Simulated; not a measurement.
# In4Sr2As4, PBE: a self-consistent calculation at fixed positions

Program: an electronic-structure code (development build), plane waves with its own PAW datasets. The cell is strained, with displaced atoms. It was generated, and needn't be a real material.

## Input

Lengths are in Å, energies in eV and positions fractional. Keys for the starting density, mixing and convergence are left out.

```yaml
crystal:
  lattice:
    - [2.104133, 3.630128, -0.037449]
    - [-2.211823, 3.692303, -0.057789]
    - [0.087239, -0.235847, 18.88573]
  atoms:
    - { symbol: In, position: [0.384833, 0.266561, 0.164506] }
    - { symbol: In, position: [0.58983, 0.689914, 0.692455] }
    - { symbol: In, position: [0.289047, 0.340732, 0.33264] }
    - { symbol: In, position: [0.71118, 0.624438, 0.845435] }
    - { symbol: Sr, position: [0.988757, 0.9579, 0.999438] }
    - { symbol: Sr, position: [0.032098, 0.971011, 0.507722] }
    - { symbol: As, position: [0.265336, 0.410563, 0.605771] }
    - { symbol: As, position: [0.664295, 0.765443, 0.084484] }
    - { symbol: As, position: [0.347005, 0.375678, 0.879541] }
    - { symbol: As, position: [0.648262, 0.706225, 0.389781] }
kpoints:
  mp_grid: { grid: [5, 5, 1], shift: [0.0, 0.5, 0.5] }
magnetization:
  spin_polarized: false
scf:
  occupations: { method: fermi_dirac }
  lower_state_search: "off"
hamiltonian:
  pseudopotentials: { kind: paw }
  xc: pbe
basis:
  ecutwfc: 420
```

## Result

- Free energy: -48907.1871 eV per cell, -4890.7187 eV per atom (its zero depends on the PAW datasets)
- Energy extrapolated to zero smearing: -48907.1772 eV per cell
- Valence electrons: 132
- k-points at the start of the run: 13
- Spin: not polarised

Electrons near each atom are the smooth valence density's integral over a sphere (radii in Å: In 1.40, Sr 1.40, As 1.40). The spheres may overlap, only waves up to 11 Å⁻¹ are summed, and the values aren't ionic charges.

| Atom | Electrons |
|---|---|
| In 1 | 11.41 |
| In 2 | 11.33 |
| In 3 | 11.41 |
| In 4 | 11.66 |
| Sr 5 | 8.20 |
| Sr 6 | 8.06 |
| As 7 | 14.05 |
| As 8 | 14.30 |
| As 9 | 14.33 |
| As 10 | 14.11 |

Long-wave Fourier components of the smooth valence density, as the integral over the cell of the density times exp(-iG·r), in electrons:

| h k l | d, Å | Re | Im |
|---|---|---|---|
| 0 0 1 | 18.881 | 3.37 | 3.29 |
| 0 0 2 | 9.440 | 6.39 | 4.08 |
| 0 0 3 | 6.293 | 2.32 | -4.43 |
| 0 0 4 | 4.720 | -44.8 | -9.12 |
| 0 0 5 | 3.776 | -4.95 | -4.50 |
| 0 1 0 | 3.765 | -24.1 | 9.26 |
| 0 1 -1 | 3.707 | 9.34 | 13.7 |
| 0 1 1 | 3.677 | -0.25 | -12.4 |
| 1 0 0 | 3.671 | -27.4 | -3.64 |
| 1 1 0 | 3.659 | -30.6 | 6.75 |
| 1 1 -1 | 3.609 | -6.51 | -5.56 |
| 1 0 -1 | 3.607 | -4.90 | 8.12 |
| 1 0 1 | 3.599 | -4.00 | 10.6 |
| 1 1 1 | 3.575 | 0.90 | 13.7 |

This state isn't known to be the ground state.
